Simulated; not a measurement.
# Na, PBE: a self-consistent calculation at fixed positions

Program: an electronic-structure code (development build), plane waves with its own PAW datasets. The system is an isolated atom, molecule or cluster in a periodic box.

## Input

Lengths are in Å, energies in eV and positions fractional. Keys for the starting density, mixing and convergence are left out.

```yaml
crystal:
  lattice:
    - [7.179204, 0.0, 0.0]
    - [0.0, 6.327045, 0.0]
    - [0.0, 0.0, 8.905592]
  atoms:
    - { symbol: Na, position: [0.801682, 0.97946, 0.560908] }
kpoints:
  mp_grid: { grid: [1, 1, 1], shift: [0.0, 0.0, 0.0] }
magnetization:
  spin_polarized: false
scf:
  occupations: { method: fermi_dirac }
  lower_state_search: "off"
hamiltonian:
  pseudopotentials: { kind: paw }
  xc: pbe
basis:
  ecutwfc: 420
```

## Result

- Free energy: -1485.6219 eV per cell, -1485.6219 eV per atom (its zero depends on the PAW datasets)
- Energy extrapolated to zero smearing: -1485.5526 eV per cell
- Valence electrons: 9
- k-points at the start of the run: 1
- Spin: not polarised

Electrons near each atom are the smooth valence density's integral over a sphere (radii in Å: Na 1.40). The spheres may overlap, only waves up to 11 Å⁻¹ are summed, and the values aren't ionic charges.

| Atom | Electrons |
|---|---|
| Na 1 | 8.13 |

Long-wave Fourier components of the smooth valence density, as its integral over the cell times exp(-iG·r), in electrons:

| h k l | d, Å | Re | Im |
|---|---|---|---|
| 0 0 1 | 8.906 | -7.83 | 3.15 |
| 1 0 0 | 7.179 | 2.60 | 7.72 |
| 0 1 0 | 6.327 | 7.88 | 1.02 |
| 1 0 1 | 5.589 | -5.10 | -5.96 |
| 1 0 -1 | 5.589 | 0.45 | -7.83 |
| 0 1 1 | 5.158 | -7.44 | 1.93 |
| 0 1 -1 | 5.158 | -6.70 | -3.76 |
| 1 1 0 | 4.747 | 1.47 | 7.40 |
| 1 -1 0 | 4.747 | 3.31 | 6.78 |
| 0 0 2 | 4.453 | 5.42 | -5.21 |
| 1 1 1 | 4.189 | -4.02 | -6.15 |
| 1 1 -1 | 4.189 | 1.37 | -7.22 |
| 1 -1 1 | 4.189 | -5.46 | -4.93 |
| 1 -1 -1 | 4.189 | -0.52 | -7.33 |

This state isn't known to be the ground state.
